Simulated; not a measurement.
# CaZn2Sb2, r2SCAN: a self-consistent calculation at fixed positions

Program: an electronic-structure code (development build), plane waves with its own PAW datasets. The cell is a known structure type with other elements put in, then strained and with its atoms displaced. It was generated, and needn't be a real material.

## Input

Lengths are in Å, energies in eV and positions fractional. Keys for the starting density, mixing and convergence are left out.

```yaml
crystal:
  lattice:
    - [4.548784, 0.053387, -0.014038]
    - [-2.228158, 3.95963, -0.00576]
    - [-0.022835, -0.024002, 7.544525]
  atoms:
    - { symbol: Ca, position: [0.989819, 0.056463, 0.968388] }
    - { symbol: Zn, position: [0.316621, 0.627027, 0.63209] }
    - { symbol: Zn, position: [0.655003, 0.323774, 0.383254] }
    - { symbol: Sb, position: [0.318494, 0.672684, 0.238519] }
    - { symbol: Sb, position: [0.691159, 0.345147, 0.769517] }
kpoints:
  mp_grid: { grid: [5, 5, 3], shift: [0.0, 0.0, 0.0] }
magnetization:
  spin_polarized: false
scf:
  occupations: { method: fermi_dirac }
  lower_state_search: "off"
hamiltonian:
  pseudopotentials: { kind: paw }
  xc: r2scan
basis:
  ecutwfc: 500
```

## Result

- Free energy: -21473.2344 eV per cell, -4294.6469 eV per atom (its zero depends on the PAW datasets)
- Energy extrapolated to zero smearing: -21473.2284 eV per cell
- Valence electrons: 64
- k-points at the start of the run: 38
- Spin: not polarised

Electrons near each atom are the smooth valence density's integral over a sphere (radii in Å: Ca 1.40, Zn 1.40, Sb 1.40). The spheres may overlap, only waves up to 11 Å⁻¹ are summed, and the values aren't ionic charges.

| Atom | Electrons |
|---|---|
| Ca 1 | 8.45 |
| Zn 2 | 11.00 |
| Zn 3 | 10.96 |
| Sb 4 | 13.13 |
| Sb 5 | 13.28 |

Long-wave Fourier components of the smooth valence density, as its integral over the cell times exp(-iG·r), in electrons:

| h k l | d, Å | Re | Im |
|---|---|---|---|
| 0 0 1 | 7.544 | -4.59 | 2.38 |
| 1 0 0 | 3.990 | -11.0 | -0.09 |
| 0 1 0 | 3.985 | -15.9 | -3.46 |
| 1 -1 0 | 3.911 | -14.7 | 2.94 |
| 0 0 2 | 3.772 | -14.5 | 3.64 |
| 1 0 -1 | 3.540 | 19.1 | -1.60 |
| 0 1 -1 | 3.533 | 4.68 | 0.84 |
| 1 0 1 | 3.515 | 4.28 | 3.43 |
| 0 1 1 | 3.515 | 19.3 | -2.62 |
| 1 -1 -1 | 3.475 | 5.90 | 0.23 |
| 1 -1 1 | 3.469 | 13.9 | 4.26 |
| 1 0 -2 | 2.753 | 27.9 | 1.02 |
| 0 1 -2 | 2.748 | -3.32 | -6.84 |
| 0 1 2 | 2.731 | 29.0 | -0.11 |

This state isn't known to be the ground state.
